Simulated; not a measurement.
# O2LaNi, BLYP: a self-consistent calculation at fixed positions

Program: an electronic-structure code (development build), plane waves with its own PAW datasets. The cell is a known structure type with other elements put in, then strained and with its atoms displaced. It was generated, and needn't be a real material.

## Input

Lengths are in Å, energies in eV and positions fractional. Keys for the starting density, mixing and convergence are left out.

```yaml
crystal:
  lattice:
    - [1.605512, 2.788885, -0.048617]
    - [-1.532356, 2.746648, 0.005781]
    - [-0.113696, -1.885781, 5.225865]
  atoms:
    - { symbol: O, position: [0.261394, 0.230731, 0.753479] }
    - { symbol: O, position: [0.746419, 0.750289, 0.239952] }
    - { symbol: La, position: [0.508519, 0.515728, 0.50902] }
    - { symbol: Ni, position: [0.030123, 0.912451, 0.995579] }
kpoints:
  mp_grid: { grid: [7, 7, 4], shift: [0.5, 0.5, 0.0] }
magnetization:
  spin_polarized: false
scf:
  occupations: { method: fermi_dirac, width: 0.012 }
  lower_state_search: "off"
hamiltonian:
  pseudopotentials: { kind: paw }
  xc: blyp
basis:
  ecutwfc: 420
```

## Result

- Free energy: -13255.5217 eV per cell, -3313.8804 eV per atom (its zero depends on the PAW datasets)
- Energy extrapolated to zero smearing: -13255.5190 eV per cell
- Valence electrons: 41
- k-points at the start of the run: 99
- Spin: not polarised

Electrons near each atom are the smooth valence density's integral over a sphere (radii in Å: O 0.95, La 1.40, Ni 1.38). The spheres may overlap, only waves up to 11 Å⁻¹ are summed, and the values aren't ionic charges.

| Atom | Electrons |
|---|---|
| O 1 | 5.83 |
| O 2 | 5.77 |
| La 3 | 8.88 |
| Ni 4 | 17.57 |

Long-wave Fourier components of the smooth valence density, as its integral over the cell times exp(-iG·r), in electrons:

| h k l | d, Å | Re | Im |
|---|---|---|---|
| 0 0 1 | 5.209 | 9.05 | 0.88 |
| 1 1 -1 | 2.731 | 8.33 | 4.58 |
| 1 0 0 | 2.700 | 8.93 | -2.24 |
| 0 1 0 | 2.668 | 8.16 | 7.10 |
| 1 0 -1 | 2.633 | 7.47 | -2.38 |
| 0 0 2 | 2.604 | 7.66 | 0.01 |
| 1 1 0 | 2.596 | 6.81 | 3.71 |
| 0 1 -1 | 2.533 | 5.86 | 5.79 |
| 1 1 -2 | 2.274 | 20.6 | 3.38 |
| 0 1 1 | 2.243 | 18.9 | 6.56 |
| 1 0 1 | 2.215 | 20.4 | -2.11 |
| 1 0 -2 | 2.108 | 8.79 | -2.77 |
| 1 1 1 | 2.057 | 8.37 | 4.43 |
| 0 1 -2 | 2.020 | 7.07 | 5.03 |

This state isn't known to be the ground state.
